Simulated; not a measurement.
# Ba3Lu4O9, a composed functional: a self-consistent calculation at fixed positions

Program: an electronic-structure code (development build), plane waves with its own PAW datasets. The cell is a known structure type with other elements put in, at an estimated volume. It was generated, and needn't be a real material.

## Input

Lengths are in Å, energies in eV and positions fractional. Keys for the starting density, mixing and convergence are left out.

```yaml
crystal:
  lattice:
    - [6.113762, 0.0, 0.0]
    - [-3.056881, 5.294673, 0.0]
    - [0.0, -3.529779, 8.400875]
  atoms:
    - { symbol: Ba, position: [0.0, 0.0, 0.0] }
    - { symbol: Ba, position: [0.1617, 0.3234, 0.4851] }
    - { symbol: Ba, position: [0.5749, 0.1498, 0.7247] }
    - { symbol: Lu, position: [0.4245, 0.849, 0.2735] }
    - { symbol: Lu, position: [0.8649, 0.7298, 0.5947] }
    - { symbol: Lu, position: [0.7371, 0.4742, 0.2113] }
    - { symbol: Lu, position: [0.2958, 0.5916, 0.8874] }
    - { symbol: O, position: [0.142, 0.131, 0.765] }
    - { symbol: O, position: [0.634, 0.776, 0.765] }
    - { symbol: O, position: [0.989, 0.623, 0.765] }
    - { symbol: O, position: [0.163, 0.752, 0.429] }
    - { symbol: O, position: [0.677, 0.84, 0.429] }
    - { symbol: O, position: [0.589, 0.266, 0.429] }
    - { symbol: O, position: [0.022, 0.433, 0.051] }
    - { symbol: O, position: [0.618, 0.64, 0.051] }
    - { symbol: O, position: [0.411, 0.029, 0.051] }
kpoints:
  mp_grid: { grid: [4, 4, 2], shift: [0.0, 0.5, 0.5] }
magnetization:
  spin_polarized: false
scf:
  occupations: { method: gaussian, width: 0.0753 }
  lower_state_search: "off"
hamiltonian:
  pseudopotentials: { kind: paw }
  xc: { exchange: { pbe: 0.5, rpbe: 0.5 }, correlation: lyp }
basis:
  ecutwfc: 420
```

## Result

- Free energy: -81905.6694 eV per cell, -5119.1043 eV per atom (its zero depends on the PAW datasets)
- Energy extrapolated to zero smearing: -81905.6694 eV per cell
- Valence electrons: 184
- k-points at the start of the run: 16
- Spin: not polarised

Electrons near each atom are the smooth valence density's integral over a sphere (radii in Å: Ba 1.40, Lu 1.40, O 0.95). The spheres may overlap, only waves up to 11 Å⁻¹ are summed, and the values aren't ionic charges.

| Atom | Electrons |
|---|---|
| Ba 1 | 7.58 |
| Ba 2 | 7.36 |
| Ba 3 | 7.42 |
| Lu 4 | 23.10 |
| Lu 5 | 23.22 |
| Lu 6 | 22.78 |
| Lu 7 | 22.98 |
| O 8 | 5.71 |
| O 9 | 5.71 |
| O 10 | 5.71 |
| O 11 | 5.67 |
| O 12 | 5.67 |
| O 13 | 5.67 |
| O 14 | 5.65 |
| O 15 | 5.65 |
| O 16 | 5.65 |

Long-wave Fourier components of the smooth valence density, as its integral over the cell times exp(-iG·r), in electrons:

| h k l | d, Å | Re | Im |
|---|---|---|---|
| 0 0 1 | 8.401 | 2.00 | -5.36 |
| 0 1 -1 | 5.182 | -10.8 | -8.04 |
| 1 0 0 | 5.182 | -10.8 | 8.04 |
| 1 -1 0 | 5.182 | -10.8 | -8.04 |
| 0 1 0 | 4.881 | -21.4 | 46.5 |
| 1 -1 1 | 4.881 | -21.4 | 46.5 |
| 1 0 -1 | 4.881 | -21.4 | -46.5 |
| 0 0 2 | 4.200 | -13.2 | 2.79 |
| 1 0 1 | 4.053 | 4.20 | 6.30 |
| 1 -1 -1 | 4.053 | 4.20 | -6.30 |
| 0 1 -2 | 4.053 | 4.20 | -6.30 |
| 0 1 1 | 3.651 | -18.8 | -9.62 |
| 1 0 -2 | 3.651 | -18.8 | 9.62 |
| 1 -1 2 | 3.651 | -18.8 | -9.62 |

This state isn't known to be the ground state.
